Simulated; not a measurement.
# SnYbNi2, PBE: a self-consistent calculation at fixed positions

Program: an electronic-structure code (development build), plane waves with its own PAW datasets. The cell is strained, with displaced atoms. It was generated, and needn't be a real material.

## Input

Lengths are in Å, energies in eV and positions fractional. Keys for the starting density, mixing and convergence are left out.

```yaml
crystal:
  lattice:
    - [0.029046, 3.201344, 3.216231]
    - [3.215484, 0.064369, 3.180907]
    - [3.260111, 3.210647, 0.019742]
  atoms:
    - { symbol: Sn, position: [0.050582, 0.988749, 0.981679] }
    - { symbol: Yb, position: [0.529974, 0.45117, 0.530513], spin: 0.0 }
    - { symbol: Ni, position: [0.295164, 0.246383, 0.230554], spin: -3.85 }
    - { symbol: Ni, position: [0.746601, 0.73611, 0.764196], spin: 3.85 }
kpoints:
  mp_grid: { grid: [5, 5, 5], shift: [0.0, 0.0, 0.0] }
magnetization:
  spin_polarized: true
scf:
  occupations: { method: fermi_dirac }
  lower_state_search: "off"
hamiltonian:
  pseudopotentials: { kind: paw }
  xc: pbe
basis:
  ecutwfc: 420
```

## Result

- Free energy: -31499.7899 eV per cell, -7874.9475 eV per atom (its zero depends on the PAW datasets)
- Valence electrons: 74
- Spin: collinear
- Total spin moment of the cell: about -0.1 μB

Electrons near each atom are the smooth valence density's integral over a sphere (radii in Å: Sn 1.40, Yb 1.40, Ni 1.38). The spheres may overlap, only waves up to 11 Å⁻¹ are summed, and the values aren't ionic charges. The spin moments are the program's own, from other spheres that don't overlap.

| Atom | Electrons | Spin moment, μB |
|---|---|---|
| Sn 1 | 12.45 | 0.00 |
| Yb 2 | 22.32 | -0.14 |
| Ni 3 | 17.65 | -0.01 |
| Ni 4 | 17.67 | -0.01 |

Long-wave Fourier components of the smooth valence density, as its integral over the cell times exp(-iG·r), in electrons:

| h k l | d, Å | Re | Im |
|---|---|---|---|
| 1 1 1 | 3.733 | -6.46 | -0.06 |
| 0 0 1 | 3.702 | -5.35 | 4.66 |
| 1 0 0 | 3.688 | -13.4 | 1.04 |
| 0 1 0 | 3.634 | -8.87 | -4.89 |
| 0 1 1 | 3.223 | -2.54 | 1.57 |
| 1 1 0 | 3.188 | -2.30 | 2.01 |
| 1 0 1 | 3.173 | -3.67 | -4.84 |
| 1 1 2 | 2.288 | 42.3 | -4.63 |
| 1 0 -1 | 2.272 | 41.0 | -5.79 |
| 2 1 1 | 2.269 | 40.5 | -10.4 |
| 1 2 1 | 2.261 | 41.9 | 2.60 |
| 1 -1 0 | 2.235 | 39.5 | -12.7 |
| 0 1 -1 | 2.230 | 40.1 | 6.89 |
| 1 2 2 | 1.952 | -6.59 | -0.21 |

This state isn't known to be the ground state.
